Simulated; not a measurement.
# HfCo, r2SCANh: a self-consistent calculation at fixed positions

Program: an electronic-structure code (development build), plane waves with its own PAW datasets. The cell matches entry 1525530 of the Crystallography Open Database, at 1.026 times its volume per atom.

## Input

Lengths are in Å, energies in eV and positions fractional. Keys for the starting density, mixing and convergence are left out.

```yaml
crystal:
  lattice:
    - [3.19153165, 0.0, 0.0]
    - [0.0, 3.19153165, 0.0]
    - [0.0, 0.0, 3.19153165]
  atoms:
    - { symbol: Hf, position: [0.5, 0.5, 0.5], spin: 0.0 }
    - { symbol: Co, position: [0.0, 0.0, 0.0], spin: 3.0 }
kpoints:
  mp_grid: { grid: [3, 3, 3], shift: [0, 0, 0] }
magnetization:
  spin_polarized: true
scf:
  occupations: { method: fermi_dirac }
hamiltonian:
  pseudopotentials: { kind: paw }
  xc: r2scanh
basis:
  ecutwfc: 500
```

## Result

The hybrid ran on the mesh above. Its free energy and density were then corrected to a 6×6×6 mesh, by adding the change that an r2SCAN run showed between the two meshes.

- Free energy: -20862.5880 eV per cell, -10431.2940 eV per atom (its zero depends on the PAW datasets)
- Valence electrons: 43
- k-points at the start of the run: 4
- Spin: collinear
- Total spin moment of the cell: about 0.9 μB

Electrons near each atom are the smooth valence density's integral over a sphere (radii in Å: Hf 1.40, Co 1.39). The spheres may overlap, only waves up to 11 Å⁻¹ are summed, and the values aren't ionic charges. The spin moments are the program's own, from other spheres that don't overlap.

| Atom | Electrons | Spin moment, μB |
|---|---|---|
| Hf 1 | 24.01 | -0.21 |
| Co 2 | 16.76 | 1.62 |

Long-wave Fourier components of the smooth valence density, as its integral over the cell times exp(-iG·r), in electrons:

| h k l | d, Å | Re | Im |
|---|---|---|---|
| 0 0 1 | 3.192 | -5.04 | 0.00 |
| 0 1 0 | 3.192 | -5.04 | 0.00 |
| 1 0 0 | 3.192 | -5.04 | 0.00 |
| 0 1 1 | 2.257 | 24.3 | 0.00 |
| 0 1 -1 | 2.257 | 24.3 | 0.00 |
| 1 0 1 | 2.257 | 24.3 | 0.00 |
| 1 0 -1 | 2.257 | 24.3 | 0.00 |
| 1 1 0 | 2.257 | 24.3 | 0.00 |
| 1 -1 0 | 2.257 | 24.3 | 0.00 |
| 1 1 1 | 1.843 | -2.20 | 0.00 |
| 1 1 -1 | 1.843 | -2.20 | 0.00 |
| 1 -1 1 | 1.843 | -2.20 | 0.00 |
| 1 -1 -1 | 1.843 | -2.20 | 0.00 |
| 0 0 2 | 1.596 | 16.4 | 0.00 |

This state isn't known to be the ground state.
